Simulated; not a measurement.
# Ge2Gd2Se2, PBE: a self-consistent calculation at fixed positions

Program: an electronic-structure code (development build), plane waves with its own PAW datasets. The cell is a known structure type with other elements put in, then strained and with its atoms displaced. It was generated, and needn't be a real material.

## Input

Lengths are in Å, energies in eV and positions fractional. Keys for the starting density, mixing and convergence are left out.

```yaml
crystal:
  lattice:
    - [0.003697, 3.932349, 0.002546]
    - [3.948189, 0.003697, 0.015284]
    - [1.942709, 1.962488, -8.486802]
  atoms:
    - { symbol: Ge, position: [0.458049, 0.007952, 0.005746], spin: 0.0 }
    - { symbol: Ge, position: [0.997665, 0.493835, 0.99674], spin: 0.0 }
    - { symbol: Gd, position: [0.155228, 0.157345, 0.70261], spin: 7.0 }
    - { symbol: Gd, position: [0.815283, 0.900645, 0.270981], spin: -7.0 }
    - { symbol: Se, position: [0.265872, 0.343029, 0.378251], spin: 0.0 }
    - { symbol: Se, position: [0.692709, 0.719682, 0.63057], spin: 0.0 }
kpoints:
  mp_grid: { grid: [5, 5, 2], shift: [0.5, 0.5, 0.5] }
magnetization:
  spin_polarized: true
scf:
  occupations: { method: methfessel_paxton, width: 0.0228 }
hamiltonian:
  pseudopotentials: { kind: paw }
  xc: pbe
basis:
  ecutwfc: 420
```

## Result

- Free energy: -38199.3236 eV per cell, -6366.5539 eV per atom (its zero depends on the PAW datasets)
- Energy extrapolated to zero smearing: -38199.3237 eV per cell
- Valence electrons: 96
- k-points at the start of the run: 25
- Spin: collinear
- Total spin moment of the cell: about -0.2 μB

Electrons near each atom are the smooth valence density's integral over a sphere (radii in Å: Ge 1.40, Gd 1.40, Se 1.40). The spheres may overlap, only waves up to 11 Å⁻¹ are summed, and the values aren't ionic charges. The spin moments are the program's own, from other spheres that don't overlap.

| Atom | Electrons | Spin moment, μB |
|---|---|---|
| Ge 1 | 12.88 | -0.03 |
| Ge 2 | 12.86 | -0.02 |
| Gd 3 | 15.79 | 6.88 |
| Gd 4 | 15.76 | -6.95 |
| Se 5 | 15.18 | 0.02 |
| Se 6 | 15.17 | -0.04 |

Long-wave Fourier components of the smooth valence density, as its integral over the cell times exp(-iG·r), in electrons:

| h k l | d, Å | Re | Im |
|---|---|---|---|
| 0 0 1 | 8.495 | -1.84 | -0.21 |
| 0 0 2 | 4.248 | -1.43 | -4.32 |
| 0 1 0 | 3.852 | 7.73 | -2.28 |
| 0 1 1 | 3.839 | 4.18 | -0.77 |
| 1 0 0 | 3.832 | 6.67 | -2.36 |
| 1 0 1 | 3.830 | 5.47 | -0.17 |
| 0 1 -1 | 3.251 | 2.72 | 1.05 |
| 1 0 -1 | 3.232 | -1.43 | -0.16 |
| 1 0 2 | 3.228 | 5.38 | -4.24 |
| 0 1 2 | 3.227 | 0.09 | -7.07 |
| 0 0 3 | 2.832 | 45.0 | 1.20 |
| 1 1 1 | 2.789 | 21.4 | -4.41 |
| 1 -1 0 | 2.784 | 19.5 | 9.06 |
| 1 1 0 | 2.655 | -39.6 | -0.82 |

This state isn't known to be the ground state.
